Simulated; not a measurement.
# O2HgPb2, a composed functional: a self-consistent calculation at fixed positions

Program: an electronic-structure code (development build), plane waves with its own PAW datasets. The cell is a known structure type with other elements put in, then strained and with its atoms displaced. It was generated, and needn't be a real material.

## Input

Lengths are in Å, energies in eV and positions fractional. Keys for the starting density, mixing and convergence are left out.

```yaml
crystal:
  lattice:
    - [0.00471, 3.85084, 0.002729]
    - [3.884568, 0.00471, -0.012281]
    - [1.965121, 1.923224, -6.451804]
  atoms:
    - { symbol: O, position: [0.128248, 0.101318, 0.753435] }
    - { symbol: O, position: [0.878472, 0.910224, 0.268468] }
    - { symbol: Hg, position: [0.961993, 0.027622, 0.989777] }
    - { symbol: Pb, position: [0.376409, 0.314438, 0.33198] }
    - { symbol: Pb, position: [0.664133, 0.671876, 0.676457] }
kpoints:
  mp_grid: { grid: [5, 5, 3], shift: [0.5, 0.5, 0.5] }
magnetization:
  spin_polarized: false
scf:
  occupations: { method: fermi_dirac }
  lower_state_search: "off"
hamiltonian:
  pseudopotentials: { kind: paw }
  xc: { exchange: r2scan, correlation: pbe }
basis:
  ecutwfc: 500
```

## Result

- Free energy: -38792.7390 eV per cell, -7758.5478 eV per atom (its zero depends on the PAW datasets)
- Energy extrapolated to zero smearing: -38792.7232 eV per cell
- Valence electrons: 60
- k-points at the start of the run: 38
- Spin: not polarised

Electrons near each atom are the smooth valence density's integral over a sphere (radii in Å: O 0.95, Hg 1.40, Pb 1.40). The spheres may overlap, only waves up to 11 Å⁻¹ are summed, and the values aren't ionic charges.

| Atom | Electrons |
|---|---|
| O 1 | 6.25 |
| O 2 | 5.78 |
| Hg 3 | 20.43 |
| Pb 4 | 11.86 |
| Pb 5 | 11.87 |

Long-wave Fourier components of the smooth valence density, as its integral over the cell times exp(-iG·r), in electrons:

| h k l | d, Å | Re | Im |
|---|---|---|---|
| 0 0 1 | 6.447 | 6.05 | 1.44 |
| 0 1 1 | 3.726 | 8.88 | -2.30 |
| 0 1 0 | 3.713 | 14.6 | -3.12 |
| 1 0 0 | 3.691 | 9.98 | 4.66 |
| 1 0 1 | 3.688 | 13.2 | 4.80 |
| 0 0 2 | 3.224 | -5.05 | 3.39 |
| 0 1 2 | 2.891 | 18.6 | 0.61 |
| 0 1 -1 | 2.873 | 20.4 | -2.01 |
| 1 0 -1 | 2.870 | 19.2 | 0.41 |
| 1 0 2 | 2.866 | 18.3 | 2.85 |
| 1 1 1 | 2.738 | 33.0 | -1.06 |
| 1 -1 0 | 2.731 | 31.8 | 2.48 |
| 1 1 2 | 2.523 | 2.13 | 3.32 |
| 1 -1 -1 | 2.520 | 4.81 | 3.92 |

This state isn't known to be the ground state.
